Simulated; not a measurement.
# O4Br2Cd2Bi2, PBE: a self-consistent calculation at fixed positions

Program: an electronic-structure code (development build), plane waves with its own PAW datasets. The cell is a known structure type with other elements put in, at an estimated volume. It was generated, and needn't be a real material.

## Input

Lengths are in Å, energies in eV and positions fractional. Keys for the starting density, mixing and convergence are left out.

```yaml
crystal:
  lattice:
    - [7.693367, 0.0, 0.0]
    - [0.0, 4.197295, 0.0]
    - [-1.227909, 0.0, 6.019742]
  atoms:
    - { symbol: O, position: [0.864, 0.25, 0.513] }
    - { symbol: O, position: [0.136, 0.75, 0.487] }
    - { symbol: O, position: [0.4, 0.25, 0.555] }
    - { symbol: O, position: [0.6, 0.75, 0.445] }
    - { symbol: Br, position: [0.8182, 0.75, 0.036] }
    - { symbol: Br, position: [0.1818, 0.25, 0.964] }
    - { symbol: Cd, position: [0.9092, 0.75, 0.6637] }
    - { symbol: Cd, position: [0.0908, 0.25, 0.3363] }
    - { symbol: Bi, position: [0.5954, 0.25, 0.3101] }
    - { symbol: Bi, position: [0.4046, 0.75, 0.6899] }
kpoints:
  mp_grid: { grid: [3, 4, 3], shift: [0.5, 0.5, 0.0] }
magnetization:
  spin_polarized: false
scf:
  occupations: { method: fermi_dirac }
  lower_state_search: "off"
hamiltonian:
  pseudopotentials: { kind: paw }
  xc: pbe
basis:
  ecutwfc: 420
```

## Result

- Free energy: -49138.9563 eV per cell, -4913.8956 eV per atom (its zero depends on the PAW datasets)
- Energy extrapolated to zero smearing: -49138.9563 eV per cell
- Valence electrons: 108
- k-points at the start of the run: 10
- Spin: not polarised

Electrons near each atom are the smooth valence density's integral over a sphere (radii in Å: O 0.95, Br 1.40, Cd 1.40, Bi 1.40). The spheres may overlap, only waves up to 11 Å⁻¹ are summed, and the values aren't ionic charges.

| Atom | Electrons |
|---|---|
| O 1 | 5.62 |
| O 2 | 5.62 |
| O 3 | 5.64 |
| O 4 | 5.64 |
| Br 5 | 6.14 |
| Br 6 | 6.14 |
| Cd 7 | 18.72 |
| Cd 8 | 18.72 |
| Bi 9 | 12.72 |
| Bi 10 | 12.72 |

Long-wave Fourier components of the smooth valence density, as the integral over the cell of the density times exp(-iG·r), in electrons:

| h k l | d, Å | Re | Im |
|---|---|---|---|
| 1 0 0 | 7.538 | 12.8 | 0.00 |
| 0 0 1 | 6.020 | -38.3 | 0.00 |
| 1 0 -1 | 5.242 | -2.36 | 0.00 |
| 1 0 1 | 4.303 | -3.51 | 0.00 |
| 2 0 0 | 3.769 | 16.1 | 0.00 |
| 1 1 0 | 3.667 | -11.1 | 0.00 |
| 1 -1 0 | 3.667 | 11.1 | 0.00 |
| 2 0 -1 | 3.527 | 26.5 | 0.00 |
| 0 1 1 | 3.443 | -35.9 | 0.00 |
| 0 1 -1 | 3.443 | 35.9 | 0.00 |
| 1 1 -1 | 3.276 | 5.38 | 0.00 |
| 1 -1 -1 | 3.276 | -5.38 | 0.00 |
| 1 0 -2 | 3.010 | -5.55 | 0.00 |
| 0 0 2 | 3.010 | -3.10 | 0.00 |

This state isn't known to be the ground state.
